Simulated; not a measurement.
# S4Cu4Hg4Ag4, a composed functional: a self-consistent calculation at fixed positions

Program: an electronic-structure code (development build), plane waves with its own PAW datasets. The cell is a known structure type with other elements put in, at an estimated volume. It was generated, and needn't be a real material.

## Input

Lengths are in Å, energies in eV and positions fractional. Keys for the starting density, mixing and convergence are left out.

```yaml
crystal:
  lattice:
    - [6.66310718, 0.0, 0.0]
    - [0.0, 7.74112065, 0.0]
    - [0.0, 0.0, 6.48730784]
  atoms:
    - { symbol: S, position: [0.1095, 0.1548, 0.3008] }
    - { symbol: S, position: [0.8905, 0.8452, 0.8008] }
    - { symbol: S, position: [0.3905, 0.6548, 0.8008] }
    - { symbol: S, position: [0.6095, 0.3452, 0.3008] }
    - { symbol: Cu, position: [0.4189, 0.1336, 0.3874] }
    - { symbol: Cu, position: [0.5811, 0.8664, 0.8874] }
    - { symbol: Cu, position: [0.0811, 0.6336, 0.8874] }
    - { symbol: Cu, position: [0.9189, 0.3664, 0.3874] }
    - { symbol: Hg, position: [0.0283, 0.0423, 0.0] }
    - { symbol: Hg, position: [0.9717, 0.9577, 0.5] }
    - { symbol: Hg, position: [0.4717, 0.5423, 0.5] }
    - { symbol: Hg, position: [0.5283, 0.4577, 0.0] }
    - { symbol: Ag, position: [0.4069, 0.1287, 0.7765] }
    - { symbol: Ag, position: [0.5931, 0.8713, 0.2765] }
    - { symbol: Ag, position: [0.0931, 0.6287, 0.2765] }
    - { symbol: Ag, position: [0.9069, 0.3713, 0.7765] }
kpoints:
  mp_grid: { grid: [3, 3, 3], shift: [0.5, 0.0, 0.5] }
magnetization:
  spin_polarized: false
scf:
  occupations: { method: fermi_dirac }
  lower_state_search: "off"
hamiltonian:
  pseudopotentials: { kind: paw }
  xc: { exchange: { rpw86: 0.35, rpbe: 0.65 }, correlation: pbe }
basis:
  ecutwfc: 420
```

## Result

- Free energy: -116034.8757 eV per cell, -7252.1797 eV per atom (its zero depends on the PAW datasets)
- Energy extrapolated to zero smearing: -116034.8537 eV per cell
- Valence electrons: 256
- k-points at the start of the run: 8
- Spin: not polarised

Electrons near each atom are the smooth valence density's integral over a sphere (radii in Å: S 1.32, Cu 1.40, Hg 1.40, Ag 1.40). The spheres may overlap, only waves up to 11 Å⁻¹ are summed, and the values aren't ionic charges.

| Atom | Electrons |
|---|---|
| S 1 | 5.97 |
| S 2 | 5.97 |
| S 3 | 5.97 |
| S 4 | 5.97 |
| Cu 5 | 18.91 |
| Cu 6 | 18.91 |
| Cu 7 | 18.91 |
| Cu 8 | 18.91 |
| Hg 9 | 18.94 |
| Hg 10 | 18.94 |
| Hg 11 | 18.94 |
| Hg 12 | 18.94 |
| Ag 13 | 18.07 |
| Ag 14 | 18.07 |
| Ag 15 | 18.07 |
| Ag 16 | 18.07 |

Long-wave Fourier components of the smooth valence density, as its integral over the cell times exp(-iG·r), in electrons:

| h k l | d, Å | Re | Im |
|---|---|---|---|
| 1 1 0 | 5.050 | -6.67 | 0.00 |
| 1 -1 0 | 5.050 | -6.67 | 0.00 |
| 0 1 1 | 4.972 | -0.60 | 18.0 |
| 0 1 -1 | 4.972 | 0.60 | 18.0 |
| 1 1 1 | 3.985 | 3.68 | 3.65 |
| 1 1 -1 | 3.985 | -3.68 | 3.65 |
| 1 -1 1 | 3.985 | 3.68 | 3.65 |
| 1 -1 -1 | 3.985 | -3.68 | 3.65 |
| 0 2 0 | 3.871 | 36.1 | 0.00 |
| 1 2 0 | 3.347 | -71.6 | 0.00 |
| 1 -2 0 | 3.347 | 71.6 | 0.00 |
| 2 0 0 | 3.332 | 106 | 0.00 |
| 0 0 2 | 3.244 | 2.31 | 84.0 |
| 2 1 0 | 3.060 | 58.0 | 0.00 |

This state isn't known to be the ground state.
